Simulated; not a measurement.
# Eu2S2, PBEsol +U: a self-consistent calculation at fixed positions

Program: an electronic-structure code (development build), plane waves with its own PAW datasets. The cell is a known structure type with other elements put in, at an estimated volume. It was generated, and needn't be a real material.

## Input

Lengths are in Å, energies in eV and positions fractional. Keys for the starting density, mixing and convergence are left out.

```yaml
crystal:
  lattice:
    - [5.95853609, 2.97926804, 2.97926804]
    - [2.97926804, 5.95853609, 2.97926804]
    - [2.97926804, 2.97926804, 5.95853609]
  atoms:
    - { symbol: Eu, position: [0.0, 0.0, 0.0], spin: 7.0 }
    - { symbol: Eu, position: [0.5, 0.5, 0.5], spin: 7.0 }
    - { symbol: S, position: [0.25, 0.25, 0.25] }
    - { symbol: S, position: [0.75, 0.75, 0.75] }
kpoints:
  mp_grid: { grid: [5, 5, 5], shift: [0.5, 0.5, 0.5] }
magnetization:
  spin_polarized: true
scf:
  occupations: { method: fermi_dirac, width: 0.087 }
hamiltonian:
  pseudopotentials: { kind: paw }
  xc: pbesol
  hubbard:
    projectors: all-electron-ortho-atomic
    sites: [{ species: Eu, l: f, u_eff: 2.7 }]
basis:
  ecutwfc: 420
```

## Result

- Free energy: -19107.0325 eV per cell, -4776.7581 eV per atom (its zero depends on the PAW datasets)
- Energy extrapolated to zero smearing: -19107.0182 eV per cell
- Valence electrons: 46
- k-points at the start of the run: 19
- Spin: collinear
- Total spin moment of the cell: about 14.0 μB

Electrons near each atom are the smooth valence density's integral over a sphere (radii in Å: Eu 1.40, S 1.32). The spheres may overlap, only waves up to 11 Å⁻¹ are summed, and the values aren't ionic charges. The spin moments are the program's own, from other spheres that don't overlap.

| Atom | Electrons | Spin moment, μB |
|---|---|---|
| Eu 1 | 14.83 | 6.82 |
| Eu 2 | 14.83 | 6.82 |
| S 3 | 5.34 | -0.07 |
| S 4 | 5.34 | -0.07 |

Long-wave Fourier components of the smooth valence density, as its integral over the cell times exp(-iG·r), in electrons:

| h k l | d, Å | Re | Im |
|---|---|---|---|
| 0 1 1 | 3.440 | 15.2 | 0.00 |
| 1 0 1 | 3.440 | 15.2 | 0.00 |
| 1 1 0 | 3.440 | 15.2 | 0.00 |
| 2 2 2 | 3.440 | 15.2 | 0.00 |
| 1 2 1 | 2.979 | 24.8 | 0.00 |
| 1 1 2 | 2.979 | 24.8 | 0.00 |
| 2 1 1 | 2.979 | 24.8 | 0.00 |
| 0 1 -1 | 2.107 | 15.0 | 0.00 |
| 1 0 -1 | 2.107 | 15.0 | 0.00 |
| 1 -1 0 | 2.107 | 15.0 | 0.00 |
| 3 3 2 | 2.107 | 15.0 | 0.00 |
| 2 3 3 | 2.107 | 15.0 | 0.00 |
| 3 2 3 | 2.107 | 15.0 | 0.00 |
| 0 0 2 | 1.797 | 9.31 | 0.00 |

This state isn't known to be the ground state.
